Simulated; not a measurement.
# OMn, PBE0: a self-consistent calculation at fixed positions

Program: an electronic-structure code (development build), plane waves with its own PAW datasets. The cell is a crystal's, with a point defect. It was generated, and needn't be a real material.

## Input

Lengths are in Å, energies in eV and positions fractional. Keys for the starting density, mixing and convergence are left out.

```yaml
crystal:
  lattice:
    - [0.038793, 2.318478, 2.244059]
    - [2.297371, 0.013843, 2.269009]
    - [2.259412, 2.305469, 0.051802]
  atoms:
    - { symbol: O, position: [0.968676, 0.990519, 0.033501], spin: 0.0 }
    - { symbol: Mn, position: [0.473802, 0.504042, 0.492101], spin: 4.5 }
kpoints:
  mp_grid: { grid: [7, 7, 7], shift: [0, 0, 0] }
magnetization:
  spin_polarized: true
scf:
  occupations: { method: fermi_dirac }
hamiltonian:
  pseudopotentials: { kind: paw }
  xc: pbe0
basis:
  ecutwfc: 420
```

## Result

- Free energy: -4466.6599 eV per cell, -2233.3300 eV per atom (its zero depends on the PAW datasets)
- Energy extrapolated to zero smearing: -4466.6599 eV per cell
- Valence electrons: 21
- k-points at the start of the run: 172
- Spin: collinear
- Total spin moment of the cell: about 5.0 μB

Electrons near each atom are the smooth valence density's integral over a sphere (radii in Å: O 0.95, Mn 1.40). The spheres may overlap, only waves up to 11 Å⁻¹ are summed, and the values aren't ionic charges. The spin moments are the program's own, from other spheres that don't overlap.

| Atom | Electrons | Spin moment, μB |
|---|---|---|
| O 1 | 5.69 | 0.20 |
| Mn 2 | 14.02 | 4.29 |

Long-wave Fourier components of the smooth valence density, as its integral over the cell times exp(-iG·r), in electrons:

| h k l | d, Å | Re | Im |
|---|---|---|---|
| 1 1 1 | 2.655 | -5.27 | -1.61 |
| 0 1 0 | 2.634 | -5.42 | 0.49 |
| 1 0 0 | 2.594 | -5.33 | -0.75 |
| 0 0 1 | 2.574 | -5.44 | -1.32 |
| 1 0 1 | 2.305 | 12.1 | 1.79 |
| 0 1 1 | 2.258 | 12.0 | -0.33 |
| 1 1 0 | 2.229 | 11.7 | 2.05 |
| 1 2 1 | 1.614 | 7.91 | 1.18 |
| 1 1 2 | 1.613 | 7.79 | 1.07 |
| 1 -1 0 | 1.613 | 7.86 | 1.40 |
| 2 1 1 | 1.612 | 7.55 | 2.55 |
| 0 1 -1 | 1.593 | 7.75 | 0.10 |
| 1 0 -1 | 1.560 | 7.37 | 1.41 |
| 2 1 2 | 1.392 | -2.89 | -1.80 |

This state isn't known to be the ground state.
